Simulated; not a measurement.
# Br12Re2Tl4, r2SCAN: a self-consistent calculation at fixed positions

Program: an electronic-structure code (development build), plane waves with its own PAW datasets. The cell is a crystal's, with a point defect. It was generated, and needn't be a real material.

## Input

Lengths are in Å, energies in eV and positions fractional. Keys for the starting density, mixing and convergence are left out.

```yaml
crystal:
  lattice:
    - [-5.241107, 10.42234, 5.440669]
    - [5.304998, 0.03418, 5.436198]
    - [5.230816, 5.151844, 0.108362]
  atoms:
    - { symbol: Br, position: [0.999112, 0.008449, 0.033513] }
    - { symbol: Re, position: [0.485051, 0.520598, 0.997798] }
    - { symbol: Br, position: [0.377276, 0.62672, 0.228225] }
    - { symbol: Br, position: [0.864632, 0.116937, 0.243412] }
    - { symbol: Br, position: [0.114005, 0.858098, 0.246691] }
    - { symbol: Br, position: [0.616463, 0.375963, 0.234174] }
    - { symbol: Br, position: [0.11764, 0.838347, 0.801443] }
    - { symbol: Br, position: [0.627885, 0.376872, 0.739004] }
    - { symbol: Br, position: [0.376537, 0.629543, 0.755849] }
    - { symbol: Re, position: [0.868689, 0.109224, 0.778697] }
    - { symbol: Br, position: [0.101037, 0.347419, 0.752815] }
    - { symbol: Br, position: [0.623773, 0.841322, 0.811956] }
    - { symbol: Br, position: [0.379138, 0.126912, 0.230374] }
    - { symbol: Br, position: [0.883611, 0.634278, 0.264032] }
    - { symbol: Tl, position: [0.140505, 0.360052, 0.252317] }
    - { symbol: Tl, position: [0.623077, 0.870268, 0.249497] }
    - { symbol: Tl, position: [0.360301, 0.120457, 0.783248] }
    - { symbol: Tl, position: [0.869964, 0.62849, 0.749051] }
kpoints:
  mp_grid: { grid: [2, 3, 3], shift: [0.5, 0.0, 0.5] }
magnetization:
  spin_polarized: false
scf:
  occupations: { method: fermi_dirac }
  lower_state_search: "off"
hamiltonian:
  pseudopotentials: { kind: paw }
  xc: r2scan
basis:
  ecutwfc: 500
```

## Result

- Free energy: -101106.5330 eV per cell, -5617.0296 eV per atom (its zero depends on the PAW datasets)
- Energy extrapolated to zero smearing: -101106.2139 eV per cell
- Valence electrons: 166
- k-points at the start of the run: 9
- Spin: not polarised

Electrons near each atom are the smooth valence density's integral over a sphere (radii in Å: Br 1.40, Re 1.40, Tl 1.40). The spheres may overlap, only waves up to 11 Å⁻¹ are summed, and the values aren't ionic charges.

| Atom | Electrons |
|---|---|
| Br 1 | 6.30 |
| Re 2 | 13.50 |
| Br 3 | 6.21 |
| Br 4 | 6.06 |
| Br 5 | 6.19 |
| Br 6 | 6.08 |
| Br 7 | 6.01 |
| Br 8 | 6.02 |
| Br 9 | 6.17 |
| Re 10 | 13.03 |
| Br 11 | 6.07 |
| Br 12 | 6.10 |
| Br 13 | 6.05 |
| Br 14 | 6.00 |
| Tl 15 | 11.08 |
| Tl 16 | 11.09 |
| Tl 17 | 11.07 |
| Tl 18 | 11.09 |

Long-wave Fourier components of the smooth valence density, as its integral over the cell times exp(-iG·r), in electrons:

| h k l | d, Å | Re | Im |
|---|---|---|---|
| 1 0 0 | 12.202 | -2.46 | 4.56 |
| 0 1 0 | 6.454 | -1.57 | -0.73 |
| 0 1 1 | 6.369 | 1.78 | 3.94 |
| 1 0 1 | 6.209 | -15.2 | 3.53 |
| 1 1 1 | 6.147 | 22.7 | 6.09 |
| 2 0 0 | 6.101 | 16.3 | 9.44 |
| 1 -1 0 | 6.096 | 22.1 | 9.51 |
| 0 0 1 | 5.983 | 27.8 | 5.02 |
| 1 1 0 | 5.381 | 4.18 | -0.01 |
| 1 -1 -1 | 5.251 | 3.85 | 5.11 |
| 2 0 1 | 5.172 | -10.3 | 1.84 |
| 2 1 1 | 4.896 | -6.01 | 1.03 |
| 2 -1 0 | 4.808 | -11.6 | 0.31 |
| 1 0 -1 | 4.802 | -2.49 | -7.22 |

This state isn't known to be the ground state.
